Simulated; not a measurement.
# NH3, a composed functional: a self-consistent calculation at fixed positions

Program: an electronic-structure code (development build), plane waves with its own PAW datasets. The system is an isolated atom, molecule or cluster in a periodic box.

## Input

Lengths are in Å, energies in eV and positions fractional. Keys for the starting density, mixing and convergence are left out.

```yaml
crystal:
  lattice:
    - [10.166248, 0.0, 0.0]
    - [0.0, 10.649274, 0.0]
    - [0.0, 0.0, 10.379393]
  atoms:
    - { symbol: "N", position: [0.5355743, 0.473811435, 0.538309781] }
    - { symbol: H, position: [0.520460681, 0.569151229, 0.554807969] }
    - { symbol: H, position: [0.548680438, 0.465376611, 0.442051536] }
    - { symbol: H, position: [0.451319562, 0.430848771, 0.557948464] }
kpoints:
  mp_grid: { grid: [1, 1, 1], shift: [0.0, 0.0, 0.0] }
magnetization:
  spin_polarized: false
scf:
  occupations: { method: fixed }
  lower_state_search: "off"
hamiltonian:
  pseudopotentials: { kind: paw }
  xc: { exchange: { rpbe: 0.13, b88: 0.87 }, correlation: pbesol }
basis:
  ecutwfc: 420
```

## Result

- Free energy: -435.3450 eV per cell, -108.8363 eV per atom (its zero depends on the PAW datasets)
- Valence electrons: 8
- k-points at the start of the run: 1
- Spin: not polarised

Electrons near each atom are the smooth valence density's integral over a sphere (radii in Å: N 1.02, H 0.66). The spheres may overlap, only waves up to 11 Å⁻¹ are summed, and the values aren't ionic charges.

| Atom | Electrons |
|---|---|
| N 1 | 5.45 |
| H 2 | 0.92 |
| H 3 | 0.98 |
| H 4 | 1.01 |

Long-wave Fourier components of the smooth valence density, as its integral over the cell times exp(-iG·r), in electrons:

| h k l | d, Å | Re | Im |
|---|---|---|---|
| 0 1 0 | 10.649 | -7.48 | -1.06 |
| 0 0 1 | 10.379 | -7.39 | 1.56 |
| 1 0 0 | 10.166 | -7.45 | 1.32 |
| 0 1 1 | 7.433 | 7.10 | -0.47 |
| 0 1 -1 | 7.433 | 6.74 | 2.43 |
| 1 1 0 | 7.354 | 7.11 | -0.28 |
| 1 -1 0 | 7.354 | 6.83 | -2.23 |
| 1 0 1 | 7.263 | 6.68 | -2.67 |
| 1 0 -1 | 7.263 | 7.09 | 0.24 |
| 1 1 1 | 6.000 | -6.56 | 1.61 |
| 1 1 -1 | 6.000 | -6.62 | -1.09 |
| 1 -1 1 | 6.000 | -5.98 | 3.40 |
| 1 -1 -1 | 6.000 | -6.68 | 0.71 |
| 0 2 0 | 5.325 | 6.13 | 1.87 |

This state isn't known to be the ground state.
